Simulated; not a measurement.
# O6Tb2H6, a composed functional: a self-consistent calculation at fixed positions

Program: an electronic-structure code (development build), plane waves with its own PAW datasets. The cell is a slab in vacuum. It was generated, and needn't be a real material.

## Input

Lengths are in Å, energies in eV and positions fractional. Keys for the starting density, mixing and convergence are left out.

```yaml
crystal:
  lattice:
    - [3.473318, 0.0, 0.0]
    - [0.046038, -6.172852, 0.0]
    - [0.0, 0.0, 16.843655]
  atoms:
    - { symbol: O, position: [0.270463, 0.221377, 0.056807] }
    - { symbol: O, position: [0.781071, 0.959672, 0.276899] }
    - { symbol: O, position: [0.263514, 0.864819, 0.15119] }
    - { symbol: O, position: [0.724462, 0.503259, 0.129049] }
    - { symbol: O, position: [0.241982, 0.265177, 0.22105] }
    - { symbol: O, position: [0.744271, 0.874968, 0.035777] }
    - { symbol: Tb, position: [0.259785, 0.595008, 0.034632] }
    - { symbol: Tb, position: [0.754441, 0.109029, 0.142756] }
    - { symbol: H, position: [0.228437, 0.101819, 0.020952] }
    - { symbol: H, position: [0.743673, 0.810363, 0.297602] }
    - { symbol: H, position: [0.228286, 0.828403, 0.202954] }
    - { symbol: H, position: [0.77141, 0.603488, 0.160723] }
    - { symbol: H, position: [0.263114, 0.413664, 0.210971] }
    - { symbol: H, position: [0.740261, 0.430563, 0.290197] }
kpoints:
  mp_grid: { grid: [5, 3, 1], shift: [0.5, 0.0, 0.0] }
magnetization:
  spin_polarized: false
scf:
  occupations: { method: fermi_dirac, width: 0.0946 }
  lower_state_search: "off"
hamiltonian:
  pseudopotentials: { kind: paw }
  xc: { exchange: { rpw86: 0.12, rpbe: 0.88 }, correlation: lda }
basis:
  ecutwfc: 420
```

## Result

- Free energy: -23629.2273 eV per cell, -1687.8020 eV per atom (its zero depends on the PAW datasets)
- Energy extrapolated to zero smearing: -23628.9939 eV per cell
- Valence electrons: 80
- k-points at the start of the run: 8
- Spin: not polarised

Electrons near each atom are the smooth valence density's integral over a sphere (radii in Å: O 0.95, Tb 1.40, H 0.66). The spheres may overlap, only waves up to 11 Å⁻¹ are summed, and the values aren't ionic charges.

| Atom | Electrons |
|---|---|
| O 1 | 5.92 |
| O 2 | 5.67 |
| O 3 | 5.97 |
| O 4 | 6.04 |
| O 5 | 5.80 |
| O 6 | 5.59 |
| Tb 7 | 16.79 |
| Tb 8 | 16.88 |
| H 9 | 1.07 |
| H 10 | 1.00 |
| H 11 | 1.24 |
| H 12 | 1.50 |
| H 13 | 1.17 |
| H 14 | 0.44 |

Long-wave Fourier components of the smooth valence density, as its integral over the cell times exp(-iG·r), in electrons:

| h k l | d, Å | Re | Im |
|---|---|---|---|
| 0 0 1 | 16.844 | 50.1 | -47.7 |
| 0 0 2 | 8.422 | 5.92 | -43.3 |
| 0 1 0 | 6.173 | 6.82 | -1.95 |
| 0 1 1 | 5.796 | -9.32 | -8.41 |
| 0 1 -1 | 5.796 | 4.15 | 13.0 |
| 0 0 3 | 5.615 | -4.23 | -19.1 |
| 0 1 2 | 4.979 | -19.3 | 6.79 |
| 0 1 -2 | 4.979 | -7.95 | 14.8 |
| 0 0 4 | 4.211 | 0.43 | -10.3 |
| 0 1 3 | 4.154 | -8.38 | 18.6 |
| 0 1 -3 | 4.154 | -14.2 | 8.38 |
| 0 1 4 | 3.479 | 0.74 | 14.0 |
| 0 1 -4 | 3.479 | -15.8 | 0.64 |
| 1 0 0 | 3.473 | -1.17 | 0.01 |

This state isn't known to be the ground state.
